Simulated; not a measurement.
# Zr, r2SCAN: a self-consistent calculation at fixed positions

Program: an electronic-structure code (development build), plane waves with its own PAW datasets. The system is an isolated atom, molecule or cluster in a periodic box.

## Input

Lengths are in Å, energies in eV and positions fractional. Keys for the starting density, mixing and convergence are left out.

```yaml
crystal:
  lattice:
    - [10.436023, 0.0, 0.0]
    - [0.0, 10.436023, 0.0]
    - [0.0, 0.0, 10.436023]
  atoms:
    - { symbol: Zr, position: [0.5, 0.5, 0.5], spin: 2.0 }
kpoints:
  mp_grid: { grid: [1, 1, 1], shift: [0.0, 0.0, 0.0] }
magnetization:
  spin_polarized: true
scf:
  occupations: { method: fermi_dirac, width: 0.0691 }
hamiltonian:
  pseudopotentials: { kind: paw }
  xc: r2scan
basis:
  ecutwfc: 500
```

## Result

- Free energy: -4189.3539 eV per cell, -4189.3539 eV per atom (its zero depends on the PAW datasets)
- Energy extrapolated to zero smearing: -4189.3538 eV per cell
- Valence electrons: 12
- k-points at the start of the run: 1 (the crystal's symmetry wasn't imposed)
- Spin: collinear
- Total spin moment of the cell: about 4.0 μB

Electrons near each atom are the smooth valence density's integral over a sphere (radii in Å: Zr 1.40). The spheres may overlap, only waves up to 11 Å⁻¹ are summed, and the values aren't ionic charges. The spin moments are the program's own, from other spheres that don't overlap.

| Atom | Electrons | Spin moment, μB |
|---|---|---|
| Zr 1 | 10.00 | 3.99 |

Long-wave Fourier components of the smooth valence density, as its integral over the cell times exp(-iG·r), in electrons:

| h k l | d, Å | Re | Im |
|---|---|---|---|
| 0 0 1 | 10.436 | -11.1 | 0.00 |
| 0 1 0 | 10.436 | -11.1 | 0.00 |
| 1 0 0 | 10.436 | -11.1 | 0.00 |
| 0 1 1 | 7.379 | 10.4 | 0.00 |
| 0 1 -1 | 7.379 | 10.4 | 0.00 |
| 1 0 1 | 7.379 | 10.4 | 0.00 |
| 1 0 -1 | 7.379 | 10.4 | 0.00 |
| 1 1 0 | 7.379 | 10.4 | 0.00 |
| 1 -1 0 | 7.379 | 10.4 | 0.00 |
| 1 1 1 | 6.025 | -9.71 | 0.00 |
| 1 1 -1 | 6.025 | -9.71 | 0.00 |
| 1 -1 1 | 6.025 | -9.74 | 0.00 |
| 1 -1 -1 | 6.025 | -9.73 | 0.00 |
| 0 0 2 | 5.218 | 9.17 | 0.00 |

This state isn't known to be the ground state.
